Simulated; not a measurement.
# BiPb3Br8, a composed functional: a self-consistent calculation at fixed positions

Program: an electronic-structure code (development build), plane waves with its own PAW datasets. The cell is a crystal's, with a point defect. It was generated, and needn't be a real material.

## Input

Lengths are in Å, energies in eV and positions fractional. Keys for the starting density, mixing and convergence are left out.

```yaml
crystal:
  lattice:
    - [8.970433, 0.155092, 0.023285]
    - [0.132187, 8.062526, 0.030279]
    - [0.011726, 0.01789, 4.840131]
  atoms:
    - { symbol: Bi, position: [0.067676, 0.274056, 0.236184] }
    - { symbol: Pb, position: [0.922548, 0.719137, 0.714955] }
    - { symbol: Pb, position: [0.588581, 0.247463, 0.78643] }
    - { symbol: Pb, position: [0.403055, 0.74092, 0.246261] }
    - { symbol: Br, position: [0.092606, 0.871482, 0.276579] }
    - { symbol: Br, position: [0.909905, 0.152587, 0.717237] }
    - { symbol: Br, position: [0.554528, 0.659929, 0.705799] }
    - { symbol: Br, position: [0.436983, 0.347538, 0.226195] }
    - { symbol: Br, position: [0.835339, 0.457669, 0.255805] }
    - { symbol: Br, position: [0.18092, 0.496811, 0.750399] }
    - { symbol: Br, position: [0.343609, 0.030354, 0.784039] }
    - { symbol: Br, position: [0.662144, 0.992588, 0.284566] }
kpoints:
  mp_grid: { grid: [2, 3, 4], shift: [0.5, 0.5, 0.0] }
magnetization:
  spin_polarized: false
scf:
  occupations: { method: fermi_dirac }
  lower_state_search: "off"
hamiltonian:
  pseudopotentials: { kind: paw }
  xc: { exchange: r2scan, correlation: pbe }
basis:
  ecutwfc: 500
```

## Result

- Free energy: -70515.1271 eV per cell, -5876.2606 eV per atom (its zero depends on the PAW datasets)
- Energy extrapolated to zero smearing: -70515.0872 eV per cell
- Valence electrons: 113
- k-points at the start of the run: 12
- Spin: not polarised

Electrons near each atom are the smooth valence density's integral over a sphere (radii in Å: Bi 1.40, Pb 1.40, Br 1.40). The spheres may overlap, only waves up to 11 Å⁻¹ are summed, and the values aren't ionic charges.

| Atom | Electrons |
|---|---|
| Bi 1 | 12.64 |
| Pb 2 | 11.73 |
| Pb 3 | 11.84 |
| Pb 4 | 11.80 |
| Br 5 | 6.12 |
| Br 6 | 6.14 |
| Br 7 | 6.19 |
| Br 8 | 6.21 |
| Br 9 | 6.19 |
| Br 10 | 6.10 |
| Br 11 | 6.13 |
| Br 12 | 6.10 |

Long-wave Fourier components of the smooth valence density, as its integral over the cell times exp(-iG·r), in electrons:

| h k l | d, Å | Re | Im |
|---|---|---|---|
| 1 0 0 | 8.967 | 0.18 | -0.86 |
| 0 1 0 | 8.059 | -3.68 | -4.13 |
| 1 1 0 | 6.097 | 1.13 | -1.10 |
| 1 -1 0 | 5.896 | -6.32 | 2.56 |
| 0 0 1 | 4.840 | -1.36 | -1.39 |
| 2 0 0 | 4.483 | 22.3 | 1.57 |
| 1 0 1 | 4.268 | -16.0 | -4.59 |
| 1 0 -1 | 4.250 | 7.78 | -1.28 |
| 0 1 1 | 4.163 | -1.17 | -6.54 |
| 0 1 -1 | 4.136 | 0.51 | -6.23 |
| 0 2 0 | 4.029 | -25.6 | -0.40 |
| 2 1 0 | 3.975 | -21.7 | -3.36 |
| 2 -1 0 | 3.863 | 17.0 | -0.59 |
| 1 1 1 | 3.807 | -20.3 | -2.89 |

This state isn't known to be the ground state.
